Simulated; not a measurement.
# HoC2As3Ge3, PBE: a self-consistent calculation at fixed positions

Program: an electronic-structure code (development build), plane waves with its own PAW datasets. The cell is a stack of two films. It was generated, and needn't be a real material.

## Input

Lengths are in Å, energies in eV and positions fractional. Keys for the starting density, mixing and convergence are left out.

```yaml
crystal:
  lattice:
    - [3.852531, 0.037381, 0.027936]
    - [1.78386, 3.397658, 0.039795]
    - [0.092604, 0.103511, 13.028409]
  atoms:
    - { symbol: Ho, position: [0.954828, 0.847703, 0.049732] }
    - { symbol: C, position: [0.396886, 0.131303, 0.150195] }
    - { symbol: C, position: [0.050566, 0.299013, 0.198747] }
    - { symbol: As, position: [0.66269, 0.281335, 0.449814] }
    - { symbol: As, position: [0.96877, 0.700627, 0.699059] }
    - { symbol: As, position: [0.275966, 0.104818, 0.942389] }
    - { symbol: Ge, position: [0.124211, 0.393979, 0.314204] }
    - { symbol: Ge, position: [0.402581, 0.839129, 0.552634] }
    - { symbol: Ge, position: [0.692349, 0.236687, 0.792246] }
kpoints:
  mp_grid: { grid: [5, 5, 2], shift: [0.5, 0.5, 0.5] }
magnetization:
  spin_polarized: false
scf:
  occupations: { method: fermi_dirac }
  lower_state_search: "off"
hamiltonian:
  pseudopotentials: { kind: paw }
  xc: pbe
basis:
  ecutwfc: 420
```

## Result

- Free energy: -39266.7657 eV per cell, -4362.9740 eV per atom (its zero depends on the PAW datasets)
- Energy extrapolated to zero smearing: -39266.4352 eV per cell
- Valence electrons: 116
- k-points at the start of the run: 25
- Spin: not polarised

Electrons near each atom are the smooth valence density's integral over a sphere (radii in Å: Ho 1.40, C 1.06, As 1.40, Ge 1.40). The spheres may overlap, only waves up to 11 Å⁻¹ are summed, and the values aren't ionic charges.

| Atom | Electrons |
|---|---|
| Ho 1 | 19.28 |
| C 2 | 4.07 |
| C 3 | 4.54 |
| As 4 | 14.10 |
| As 5 | 14.16 |
| As 6 | 14.29 |
| Ge 7 | 13.50 |
| Ge 8 | 12.87 |
| Ge 9 | 12.97 |

Long-wave Fourier components of the smooth valence density, as its integral over the cell times exp(-iG·r), in electrons:

| h k l | d, Å | Re | Im |
|---|---|---|---|
| 0 0 1 | 13.026 | 3.44 | 6.48 |
| 0 0 2 | 6.513 | 11.8 | 0.18 |
| 0 0 3 | 4.342 | 9.11 | -12.9 |
| 1 0 0 | 3.394 | 13.0 | -1.12 |
| 0 1 0 | 3.380 | 10.8 | -7.22 |
| 1 1 0 | 3.300 | -2.72 | 13.1 |
| 1 0 1 | 3.288 | 7.24 | -12.3 |
| 0 1 1 | 3.284 | 8.25 | 8.85 |
| 1 0 -1 | 3.280 | 26.9 | 1.08 |
| 0 1 -1 | 3.259 | 27.3 | -5.49 |
| 0 0 4 | 3.256 | 17.7 | -7.37 |
| 1 1 1 | 3.214 | -9.09 | 18.8 |
| 1 1 -1 | 3.183 | -4.32 | 0.10 |
| 0 1 2 | 3.019 | 55.4 | 1.93 |

This state isn't known to be the ground state.
